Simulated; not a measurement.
# FeK2Cl6, HSE06: a self-consistent calculation at fixed positions

Program: an electronic-structure code (development build), plane waves with its own PAW datasets. The cell is a known structure type with other elements put in, then strained and with its atoms displaced. It was generated, and needn't be a real material.

## Input

Lengths are in Å, energies in eV and positions fractional. Keys for the starting density, mixing and convergence are left out.

```yaml
crystal:
  lattice:
    - [-0.002223, 4.863452, 4.644988]
    - [4.856968, -0.073119, 4.715883]
    - [4.806168, 4.883548, -0.022319]
  atoms:
    - { symbol: Fe, position: [0.966342, 0.013274, 0.031459] }
    - { symbol: K, position: [0.270619, 0.233066, 0.272763] }
    - { symbol: K, position: [0.700155, 0.744246, 0.777615] }
    - { symbol: Cl, position: [0.736981, 0.248375, 0.249564] }
    - { symbol: Cl, position: [0.276849, 0.737798, 0.210854] }
    - { symbol: Cl, position: [0.224848, 0.830668, 0.756275] }
    - { symbol: Cl, position: [0.750529, 0.303108, 0.725098] }
    - { symbol: Cl, position: [0.278027, 0.25481, 0.732191] }
    - { symbol: Cl, position: [0.723765, 0.767915, 0.224975] }
kpoints:
  mp_grid: { grid: [2, 2, 2], shift: [0, 0, 0] }
magnetization:
  spin_polarized: false
scf:
  occupations: { method: fermi_dirac, width: 0.0396 }
hamiltonian:
  pseudopotentials: { kind: paw }
  xc: hse06
basis:
  ecutwfc: 420
```

## Result

The hybrid ran on the mesh above. Its free energy and density were then corrected to a 3×3×3 mesh, by adding the change that a PBE run showed between the two meshes.

- Free energy: -14045.1672 eV per cell, -1560.5741 eV per atom (its zero depends on the PAW datasets)
- Valence electrons: 76
- k-points at the start of the run: 8
- Spin: not polarised

Electrons near each atom are the smooth valence density's integral over a sphere (radii in Å: Fe 1.40, K 1.40, Cl 1.28). The spheres may overlap, only waves up to 11 Å⁻¹ are summed, and the values aren't ionic charges.

| Atom | Electrons |
|---|---|
| Fe 1 | 15.47 |
| K 2 | 7.82 |
| K 3 | 7.84 |
| Cl 4 | 6.21 |
| Cl 5 | 6.18 |
| Cl 6 | 6.22 |
| Cl 7 | 6.16 |
| Cl 8 | 6.14 |
| Cl 9 | 6.18 |

Long-wave Fourier components of the smooth valence density, as its integral over the cell times exp(-iG·r), in electrons:

| h k l | d, Å | Re | Im |
|---|---|---|---|
| 0 1 0 | 5.628 | 15.6 | -1.66 |
| 0 0 1 | 5.550 | 15.1 | -2.48 |
| 1 0 0 | 5.517 | 8.13 | 2.69 |
| 1 1 1 | 5.516 | 19.4 | -1.46 |
| 1 0 1 | 4.909 | 10.6 | 2.30 |
| 0 1 1 | 4.832 | 10.8 | 1.57 |
| 1 1 0 | 4.691 | 10.3 | -3.19 |
| 1 -1 0 | 3.462 | 15.0 | 1.06 |
| 1 1 2 | 3.425 | 14.7 | -3.57 |
| 0 1 -1 | 3.425 | 14.8 | 6.53 |
| 1 2 1 | 3.383 | 15.5 | 0.82 |
| 2 1 1 | 3.359 | 13.9 | 2.91 |
| 1 0 -1 | 3.349 | 13.0 | 5.21 |
| 1 -1 1 | 2.971 | 13.7 | 2.81 |

This state isn't known to be the ground state.
